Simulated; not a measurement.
# Rh4Sb4S4, r2SCAN: a self-consistent calculation at fixed positions

Program: an electronic-structure code (development build), plane waves with its own PAW datasets. The cell is a known structure type with other elements put in, then strained and with its atoms displaced. It was generated, and needn't be a real material.

## Input

Lengths are in Å, energies in eV and positions fractional. Keys for the starting density, mixing and convergence are left out.

```yaml
crystal:
  lattice:
    - [5.922147, 0.005163, -0.078044]
    - [0.005163, 6.011384, -0.077366]
    - [-0.078044, -0.077366, 6.086679]
  atoms:
    - { symbol: Rh, position: [0.012326, 0.263926, 0.977756] }
    - { symbol: Rh, position: [0.974044, 0.72761, 0.531909] }
    - { symbol: Rh, position: [0.493273, 0.239256, 0.506953] }
    - { symbol: Rh, position: [0.483842, 0.73977, 0.948129] }
    - { symbol: Sb, position: [0.412999, 0.65258, 0.387438] }
    - { symbol: Sb, position: [0.631781, 0.38714, 0.849561] }
    - { symbol: Sb, position: [0.10825, 0.618304, 0.862938] }
    - { symbol: Sb, position: [0.8497, 0.372937, 0.408263] }
    - { symbol: S, position: [0.64901, 0.866962, 0.617336] }
    - { symbol: S, position: [0.345893, 0.108952, 0.113138] }
    - { symbol: S, position: [0.870329, 0.877666, 0.13494] }
    - { symbol: S, position: [0.132984, 0.136325, 0.641678] }
kpoints:
  mp_grid: { grid: [3, 3, 3], shift: [0.5, 0.0, 0.5] }
magnetization:
  spin_polarized: false
scf:
  occupations: { method: fermi_dirac }
  lower_state_search: "off"
hamiltonian:
  pseudopotentials: { kind: paw }
  xc: r2scan
basis:
  ecutwfc: 500
```

## Result

- Free energy: -55283.6627 eV per cell, -4606.9719 eV per atom (its zero depends on the PAW datasets)
- Energy extrapolated to zero smearing: -55283.6546 eV per cell
- Valence electrons: 152
- k-points at the start of the run: 14
- Spin: not polarised

Electrons near each atom are the smooth valence density's integral over a sphere (radii in Å: Rh 1.40, Sb 1.40, S 1.32). The spheres may overlap, only waves up to 11 Å⁻¹ are summed, and the values aren't ionic charges.

| Atom | Electrons |
|---|---|
| Rh 1 | 16.73 |
| Rh 2 | 16.93 |
| Rh 3 | 16.73 |
| Rh 4 | 16.64 |
| Sb 5 | 13.23 |
| Sb 6 | 13.50 |
| Sb 7 | 13.69 |
| Sb 8 | 13.45 |
| S 9 | 5.74 |
| S 10 | 5.36 |
| S 11 | 5.26 |
| S 12 | 5.48 |

Long-wave Fourier components of the smooth valence density, as the integral over the cell of the density times exp(-iG·r), in electrons:

| h k l | d, Å | Re | Im |
|---|---|---|---|
| 0 0 1 | 6.084 | -4.91 | 15.6 |
| 0 1 0 | 6.010 | -25.1 | 1.71 |
| 1 0 0 | 5.921 | -1.29 | 3.99 |
| 0 1 -1 | 4.331 | 2.69 | 5.84 |
| 1 0 -1 | 4.299 | 3.95 | -10.5 |
| 0 1 1 | 4.222 | -1.27 | -5.93 |
| 1 1 0 | 4.220 | 7.90 | -6.61 |
| 1 -1 0 | 4.215 | -12.7 | -2.20 |
| 1 0 1 | 4.189 | 4.28 | -5.20 |
| 1 1 -1 | 3.528 | 9.10 | -25.4 |
| 1 -1 -1 | 3.466 | -6.54 | 31.8 |
| 1 -1 1 | 3.464 | 8.19 | 27.6 |
| 1 1 1 | 3.410 | -6.11 | -26.3 |
| 0 0 2 | 3.042 | 40.5 | 28.1 |

This state isn't known to be the ground state.
